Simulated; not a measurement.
# Si4La2C4, PBE: a self-consistent calculation at fixed positions

Program: an electronic-structure code (development build), plane waves with its own PAW datasets. The cell is a known structure type with other elements put in, at an estimated volume. It was generated, and needn't be a real material.

## Input

Lengths are in Å, energies in eV and positions fractional. Keys for the starting density, mixing and convergence are left out.

```yaml
crystal:
  lattice:
    - [6.147062, 0.0, 0.0]
    - [0.0, 6.147062, 0.0]
    - [0.0, 0.0, 4.009525]
  atoms:
    - { symbol: Si, position: [0.3626, 0.8626, 0.5] }
    - { symbol: Si, position: [0.1374, 0.3626, 0.5] }
    - { symbol: Si, position: [0.6374, 0.1374, 0.5] }
    - { symbol: Si, position: [0.8626, 0.6374, 0.5] }
    - { symbol: La, position: [0.0, 0.0, 0.0] }
    - { symbol: La, position: [0.5, 0.5, 0.0] }
    - { symbol: C, position: [0.1611, 0.6611, 0.5] }
    - { symbol: C, position: [0.3389, 0.1611, 0.5] }
    - { symbol: C, position: [0.8389, 0.3389, 0.5] }
    - { symbol: C, position: [0.6611, 0.8389, 0.5] }
kpoints:
  mp_grid: { grid: [3, 3, 5], shift: [0.5, 0.5, 0.5] }
magnetization:
  spin_polarized: false
scf:
  occupations: { method: fermi_dirac, width: 0.0121 }
  lower_state_search: "off"
hamiltonian:
  pseudopotentials: { kind: paw }
  xc: pbe
basis:
  ecutwfc: 420
```

## Result

- Free energy: -16045.0871 eV per cell, -1604.5087 eV per atom (its zero depends on the PAW datasets)
- Energy extrapolated to zero smearing: -16045.0852 eV per cell
- Valence electrons: 54
- k-points at the start of the run: 9
- Spin: not polarised

Electrons near each atom are the smooth valence density's integral over a sphere (radii in Å: Si 1.40, La 1.40, C 1.06). The spheres may overlap, only waves up to 11 Å⁻¹ are summed, and the values aren't ionic charges.

| Atom | Electrons |
|---|---|
| Si 1 | 4.66 |
| Si 2 | 4.66 |
| Si 3 | 4.66 |
| Si 4 | 4.66 |
| La 5 | 8.32 |
| La 6 | 8.32 |
| C 7 | 4.14 |
| C 8 | 4.14 |
| C 9 | 4.14 |
| C 10 | 4.14 |

Long-wave Fourier components of the smooth valence density, as its integral over the cell times exp(-iG·r), in electrons:

| h k l | d, Å | Re | Im |
|---|---|---|---|
| 1 1 0 | 4.347 | 5.71 | 0.00 |
| 1 -1 0 | 4.347 | 5.71 | 0.00 |
| 0 0 1 | 4.010 | -7.53 | 0.00 |
| 0 2 0 | 3.074 | 3.17 | 0.00 |
| 2 0 0 | 3.074 | 3.17 | 0.00 |
| 1 1 1 | 2.947 | 12.1 | 0.00 |
| 1 1 -1 | 2.947 | 12.1 | 0.00 |
| 1 -1 1 | 2.947 | 12.1 | 0.00 |
| 1 -1 -1 | 2.947 | 12.1 | 0.00 |
| 1 2 0 | 2.749 | -4.29 | 0.00 |
| 1 -2 0 | 2.749 | 4.29 | 0.00 |
| 2 1 0 | 2.749 | 4.29 | 0.00 |
| 2 -1 0 | 2.749 | -4.29 | 0.00 |
| 0 2 1 | 2.439 | 8.79 | 0.00 |

This state isn't known to be the ground state.
